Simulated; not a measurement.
# Pt3NbS4, PBEsol: a self-consistent calculation at fixed positions

Program: an electronic-structure code (development build), plane waves with its own PAW datasets. The cell is a known structure type with other elements put in, at an estimated volume. It was generated, and needn't be a real material.

## Input

Lengths are in Å, energies in eV and positions fractional. Keys for the starting density, mixing and convergence are left out.

```yaml
crystal:
  lattice:
    - [5.531624, 0.0, 0.0]
    - [0.0, 5.531624, 0.0]
    - [0.0, 0.0, 5.531624]
  atoms:
    - { symbol: Pt, position: [0.5, 0.0, 0.0] }
    - { symbol: Pt, position: [0.0, 0.5, 0.0] }
    - { symbol: Pt, position: [0.0, 0.0, 0.5] }
    - { symbol: Nb, position: [0.0, 0.0, 0.0] }
    - { symbol: S, position: [0.2426, 0.2426, 0.2426] }
    - { symbol: S, position: [0.2426, 0.7574, 0.7574] }
    - { symbol: S, position: [0.7574, 0.7574, 0.2426] }
    - { symbol: S, position: [0.7574, 0.2426, 0.7574] }
kpoints:
  mp_grid: { grid: [3, 3, 3], shift: [0.5, 0.5, 0.5] }
magnetization:
  spin_polarized: false
scf:
  occupations: { method: fermi_dirac }
  lower_state_search: "off"
hamiltonian:
  pseudopotentials: { kind: paw }
  xc: pbesol
basis:
  ecutwfc: 420
```

## Result

- Free energy: -45189.6210 eV per cell, -5648.7026 eV per atom (its zero depends on the PAW datasets)
- Energy extrapolated to zero smearing: -45189.5442 eV per cell
- Valence electrons: 91
- k-points at the start of the run: 4
- Spin: not polarised

Electrons near each atom are the smooth valence density's integral over a sphere (radii in Å: Pt 1.40, Nb 1.40, S 1.32). The spheres may overlap, only waves up to 11 Å⁻¹ are summed, and the values aren't ionic charges.

| Atom | Electrons |
|---|---|
| Pt 1 | 17.22 |
| Pt 2 | 17.22 |
| Pt 3 | 17.22 |
| Nb 4 | 12.02 |
| S 5 | 5.61 |
| S 6 | 5.61 |
| S 7 | 5.61 |
| S 8 | 5.61 |

Long-wave Fourier components of the smooth valence density, as its integral over the cell times exp(-iG·r), in electrons:

| h k l | d, Å | Re | Im |
|---|---|---|---|
| 0 0 1 | 5.532 | 26.6 | 0.00 |
| 0 1 0 | 5.532 | 26.6 | 0.00 |
| 1 0 0 | 5.532 | 26.6 | 0.00 |
| 0 1 1 | 3.911 | -4.48 | 0.00 |
| 0 1 -1 | 3.911 | -4.48 | 0.00 |
| 1 0 1 | 3.911 | -4.48 | 0.00 |
| 1 0 -1 | 3.911 | -4.48 | 0.00 |
| 1 1 0 | 3.911 | -4.48 | 0.00 |
| 1 -1 0 | 3.911 | -4.48 | 0.00 |
| 1 1 1 | 3.194 | -27.0 | 11.2 |
| 1 1 -1 | 3.194 | -27.0 | -11.2 |
| 1 -1 1 | 3.194 | -27.0 | -11.2 |
| 1 -1 -1 | 3.194 | -27.0 | 11.2 |
| 0 0 2 | 2.766 | 27.4 | 0.00 |

This state isn't known to be the ground state.
